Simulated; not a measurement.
# Si2Pt2La, PBE: a self-consistent calculation at fixed positions

Program: an electronic-structure code (development build), plane waves with its own PAW datasets. The cell is strained, with displaced atoms. It was generated, and needn't be a real material.

## Input

Lengths are in Å, energies in eV and positions fractional. Keys for the starting density, mixing and convergence are left out.

```yaml
crystal:
  lattice:
    - [0.045224, 4.381989, -0.016965]
    - [4.383285, 0.045224, -0.137668]
    - [2.372056, 2.233053, -5.211832]
  atoms:
    - { symbol: Si, position: [0.376507, 0.393899, 0.233726] }
    - { symbol: Si, position: [0.628557, 0.629047, 0.754555] }
    - { symbol: Pt, position: [0.754967, 0.234864, 0.489814] }
    - { symbol: Pt, position: [0.240715, 0.766311, 0.49764] }
    - { symbol: La, position: [0.992381, 0.00575, 0.012306] }
kpoints:
  mp_grid: { grid: [5, 5, 4], shift: [0.0, 0.5, 0.5] }
magnetization:
  spin_polarized: false
scf:
  occupations: { method: fermi_dirac }
  lower_state_search: "off"
hamiltonian:
  pseudopotentials: { kind: paw }
  xc: pbe
basis:
  ecutwfc: 420
```

## Result

- Free energy: -32572.5718 eV per cell, -6514.5144 eV per atom (its zero depends on the PAW datasets)
- Energy extrapolated to zero smearing: -32572.5213 eV per cell
- Valence electrons: 55
- k-points at the start of the run: 50
- Spin: not polarised

Electrons near each atom are the smooth valence density's integral over a sphere (radii in Å: Si 1.40, Pt 1.40, La 1.40). The spheres may overlap, only waves up to 11 Å⁻¹ are summed, and the values aren't ionic charges.

| Atom | Electrons |
|---|---|
| Si 1 | 3.51 |
| Si 2 | 3.52 |
| Pt 3 | 17.04 |
| Pt 4 | 17.03 |
| La 5 | 8.17 |

Long-wave Fourier components of the smooth valence density, as its integral over the cell times exp(-iG·r), in electrons:

| h k l | d, Å | Re | Im |
|---|---|---|---|
| 0 0 1 | 5.127 | -22.2 | -1.75 |
| 0 1 1 | 4.118 | -0.20 | -0.72 |
| 1 0 1 | 4.039 | 2.45 | -0.27 |
| 1 0 0 | 4.019 | 4.41 | 0.35 |
| 0 1 0 | 3.938 | 5.65 | -0.02 |
| 1 1 1 | 3.128 | -15.9 | -1.53 |
| 1 -1 0 | 3.065 | -15.7 | 0.10 |
| 0 1 2 | 2.779 | 7.37 | -0.43 |
| 1 1 2 | 2.731 | 23.0 | 1.28 |
| 1 0 2 | 2.704 | 3.99 | -0.31 |
| 1 0 -1 | 2.686 | 2.74 | 0.39 |
| 1 -1 -1 | 2.677 | 22.2 | 0.08 |
| 0 1 -1 | 2.616 | 2.37 | 0.10 |
| 1 1 0 | 2.614 | 21.8 | 0.23 |

This state isn't known to be the ground state.
